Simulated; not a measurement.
# Eu2F4, PBE +U: a self-consistent calculation at fixed positions

Program: an electronic-structure code (development build), plane waves with its own PAW datasets. The cell is a known structure type with other elements put in, at an estimated volume. It was generated, and needn't be a real material.

## Input

Lengths are in Å, energies in eV and positions fractional. Keys for the starting density, mixing and convergence are left out.

```yaml
crystal:
  lattice:
    - [2.92577151, 2.92577151, 0.0]
    - [-2.92577151, 2.92577151, 0.0]
    - [0.0, 0.0, 5.85154302]
  atoms:
    - { symbol: Eu, position: [0.0, 0.0, 0.0], spin: 7.0 }
    - { symbol: Eu, position: [0.5, 0.5, 0.5], spin: -7.0 }
    - { symbol: F, position: [0.5, 0.0, 0.25] }
    - { symbol: F, position: [0.0, 0.5, 0.75] }
    - { symbol: F, position: [0.5, 0.0, 0.75] }
    - { symbol: F, position: [0.0, 0.5, 0.25] }
kpoints:
  mp_grid: { grid: [4, 4, 3], shift: [0.0, 0.0, 0.5] }
magnetization:
  spin_polarized: true
scf:
  occupations: { method: gaussian, width: 0.0119 }
hamiltonian:
  pseudopotentials: { kind: paw }
  xc: pbe
  hubbard:
    projectors: all-electron-ortho-atomic
    sites: [{ species: Eu, l: f, u_eff: 3.55 }]
basis:
  ecutwfc: 420
```

## Result

- Free energy: -20777.7221 eV per cell, -3462.9537 eV per atom (its zero depends on the PAW datasets)
- Energy extrapolated to zero smearing: -20777.7221 eV per cell
- Valence electrons: 62
- k-points at the start of the run: 12
- Spin: collinear
- Total spin moment of the cell: about 0.0 μB

Electrons near each atom are the smooth valence density's integral over a sphere (radii in Å: Eu 1.40, F 0.96). The spheres may overlap, only waves up to 11 Å⁻¹ are summed, and the values aren't ionic charges. The spin moments are the program's own, from other spheres that don't overlap.

| Atom | Electrons | Spin moment, μB |
|---|---|---|
| Eu 1 | 14.86 | 6.78 |
| Eu 2 | 14.86 | -6.78 |
| F 3 | 6.72 | 0.00 |
| F 4 | 6.72 | 0.00 |
| F 5 | 6.72 | 0.00 |
| F 6 | 6.72 | 0.00 |

Long-wave Fourier components of the smooth valence density, as its integral over the cell times exp(-iG·r), in electrons:

| h k l | d, Å | Re | Im |
|---|---|---|---|
| 0 1 1 | 3.378 | 21.7 | 0.00 |
| 0 1 -1 | 3.378 | 21.7 | 0.00 |
| 1 0 1 | 3.378 | 21.7 | 0.00 |
| 1 0 -1 | 3.378 | 21.7 | 0.00 |
| 0 0 2 | 2.926 | -2.58 | 0.00 |
| 1 1 0 | 2.926 | -2.58 | 0.00 |
| 1 -1 0 | 2.926 | -2.58 | 0.00 |
| 0 2 0 | 2.069 | 29.5 | 0.00 |
| 1 1 2 | 2.069 | 29.5 | 0.00 |
| 1 1 -2 | 2.069 | 29.5 | 0.00 |
| 1 -1 2 | 2.069 | 29.5 | 0.00 |
| 1 -1 -2 | 2.069 | 29.5 | 0.00 |
| 2 0 0 | 2.069 | 29.5 | 0.00 |
| 0 1 3 | 1.764 | 9.73 | 0.00 |

This state isn't known to be the ground state.
